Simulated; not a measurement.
# Cs2Ni2Br6, a composed functional: a self-consistent calculation at fixed positions

Program: an electronic-structure code (development build), plane waves with its own PAW datasets. The cell is a known structure type with other elements put in, then strained and with its atoms displaced. It was generated, and needn't be a real material.

## Input

Lengths are in Å, energies in eV and positions fractional. Keys for the starting density, mixing and convergence are left out.

```yaml
crystal:
  lattice:
    - [3.712546, 6.423508, -0.001006]
    - [-3.700262, 6.416416, 0.008268]
    - [-0.007698, 0.00348, 6.122009]
  atoms:
    - { symbol: Cs, position: [0.318084, 0.297407, 0.749221] }
    - { symbol: Cs, position: [0.714727, 0.660953, 0.272348] }
    - { symbol: Ni, position: [0.960223, 0.026658, 0.992804] }
    - { symbol: Ni, position: [0.991312, 0.017876, 0.493849] }
    - { symbol: Br, position: [0.183036, 0.118869, 0.230445] }
    - { symbol: Br, position: [0.834167, 0.290019, 0.730006] }
    - { symbol: Br, position: [0.678672, 0.158912, 0.245358] }
    - { symbol: Br, position: [0.863394, 0.822173, 0.74629] }
    - { symbol: Br, position: [0.161868, 0.683357, 0.249699] }
    - { symbol: Br, position: [0.244351, 0.851582, 0.747548] }
kpoints:
  mp_grid: { grid: [3, 3, 3], shift: [0.5, 0.5, 0.5] }
magnetization:
  spin_polarized: false
scf:
  occupations: { method: fermi_dirac, width: 0.1399 }
  lower_state_search: "off"
hamiltonian:
  pseudopotentials: { kind: paw }
  xc: { exchange: { b88: 0.58, rpw86: 0.42 }, correlation: pbe }
basis:
  ecutwfc: 420
```

## Result

- Free energy: -39961.1359 eV per cell, -3996.1136 eV per atom (its zero depends on the PAW datasets)
- Energy extrapolated to zero smearing: -39960.8245 eV per cell
- Valence electrons: 96
- k-points at the start of the run: 14
- Spin: not polarised

Electrons near each atom are the smooth valence density's integral over a sphere (radii in Å: Cs 1.40, Ni 1.38, Br 1.40). The spheres may overlap, only waves up to 11 Å⁻¹ are summed, and the values aren't ionic charges.

| Atom | Electrons |
|---|---|
| Cs 1 | 6.69 |
| Cs 2 | 6.69 |
| Ni 3 | 17.65 |
| Ni 4 | 17.72 |
| Br 5 | 6.13 |
| Br 6 | 6.25 |
| Br 7 | 6.14 |
| Br 8 | 6.14 |
| Br 9 | 6.09 |
| Br 10 | 6.22 |

Long-wave Fourier components of the smooth valence density, as the integral over the cell of the density times exp(-iG·r), in electrons:

| h k l | d, Å | Re | Im |
|---|---|---|---|
| 1 0 0 | 6.425 | 38.4 | 4.04 |
| 1 1 0 | 6.420 | 34.4 | 2.40 |
| 0 1 0 | 6.414 | 37.1 | -4.62 |
| 0 0 1 | 6.122 | -1.02 | 0.09 |
| 1 0 -1 | 4.436 | -3.14 | -0.89 |
| 0 1 1 | 4.435 | 3.95 | -0.54 |
| 1 1 1 | 4.433 | -2.15 | 4.15 |
| 1 0 1 | 4.429 | 2.17 | 3.66 |
| 1 1 -1 | 4.428 | 2.06 | 1.07 |
| 0 1 -1 | 4.423 | -2.27 | -2.53 |
| 2 1 0 | 3.710 | 30.0 | 2.94 |
| 1 -1 0 | 3.706 | 28.9 | 2.57 |
| 1 2 0 | 3.703 | 29.7 | -4.25 |
| 2 0 0 | 3.212 | 9.92 | 7.22 |

This state isn't known to be the ground state. Spin polarisation was switched off, and a magnetic state may lie much lower.
